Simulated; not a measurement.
# Au2Ga4La2, a composed functional: a self-consistent calculation at fixed positions

Program: an electronic-structure code (development build), plane waves with its own PAW datasets. The cell is a known structure type with other elements put in, then strained and with its atoms displaced. It was generated, and needn't be a real material.

## Input

Lengths are in Å, energies in eV and positions fractional. Keys for the starting density, mixing and convergence are left out.

```yaml
crystal:
  lattice:
    - [4.144196, 0.009144, 0.023889]
    - [0.009144, 4.174806, -0.026126]
    - [0.05618, -0.061439, 9.694202]
  atoms:
    - { symbol: Au, position: [0.796685, 0.224278, 0.997639] }
    - { symbol: Au, position: [0.227351, 0.751267, 0.010049] }
    - { symbol: Ga, position: [0.266794, 0.268663, 0.188179] }
    - { symbol: Ga, position: [0.740003, 0.726197, 0.834846] }
    - { symbol: La, position: [0.248095, 0.270955, 0.746981] }
    - { symbol: La, position: [0.699753, 0.761759, 0.236643] }
    - { symbol: Ga, position: [0.767117, 0.31584, 0.500542] }
    - { symbol: Ga, position: [0.202, 0.764867, 0.488901] }
kpoints:
  mp_grid: { grid: [3, 3, 1], shift: [0, 0, 0] }
magnetization:
  spin_polarized: false
scf:
  occupations: { method: fermi_dirac }
hamiltonian:
  pseudopotentials: { kind: paw }
  xc: { exchange: pbesol, correlation: pbesol, exx: { coeff: 0.29 } }
basis:
  ecutwfc: 420
```

## Result

The hybrid ran on the mesh above. Its free energy and density were then corrected to a 4×4×2 mesh, by adding the change that a PBEsol run showed between the two meshes.

- Free energy: -53524.1349 eV per cell, -6690.5169 eV per atom (its zero depends on the PAW datasets)
- Valence electrons: 112
- k-points at the start of the run: 5
- Spin: not polarised

Electrons near each atom are the smooth valence density's integral over a sphere (radii in Å: Au 1.40, Ga 1.40, La 1.40). The spheres may overlap, only waves up to 11 Å⁻¹ are summed, and the values aren't ionic charges.

| Atom | Electrons |
|---|---|
| Au 1 | 18.12 |
| Au 2 | 18.12 |
| Ga 3 | 12.19 |
| Ga 4 | 12.22 |
| La 5 | 8.25 |
| La 6 | 8.34 |
| Ga 7 | 11.88 |
| Ga 8 | 11.87 |

Long-wave Fourier components of the smooth valence density, as its integral over the cell times exp(-iG·r), in electrons:

| h k l | d, Å | Re | Im |
|---|---|---|---|
| 0 0 1 | 9.693 | 22.9 | -2.49 |
| 0 0 2 | 4.847 | 25.6 | 0.40 |
| 0 1 0 | 4.175 | -3.99 | 1.06 |
| 1 0 0 | 4.144 | 6.93 | -0.31 |
| 0 1 -1 | 3.852 | 9.38 | 2.67 |
| 1 0 1 | 3.826 | -8.08 | 3.05 |
| 0 1 1 | 3.817 | -0.74 | -0.23 |
| 1 0 -1 | 3.795 | 10.1 | -0.98 |
| 0 0 3 | 3.231 | -13.1 | 0.27 |
| 0 1 -2 | 3.183 | 14.3 | 3.19 |
| 1 0 2 | 3.168 | -3.30 | 3.17 |
| 0 1 2 | 3.143 | -12.4 | 2.53 |
| 1 0 -2 | 3.132 | 25.7 | 1.81 |
| 1 1 0 | 2.948 | 14.5 | -2.95 |

This state isn't known to be the ground state.
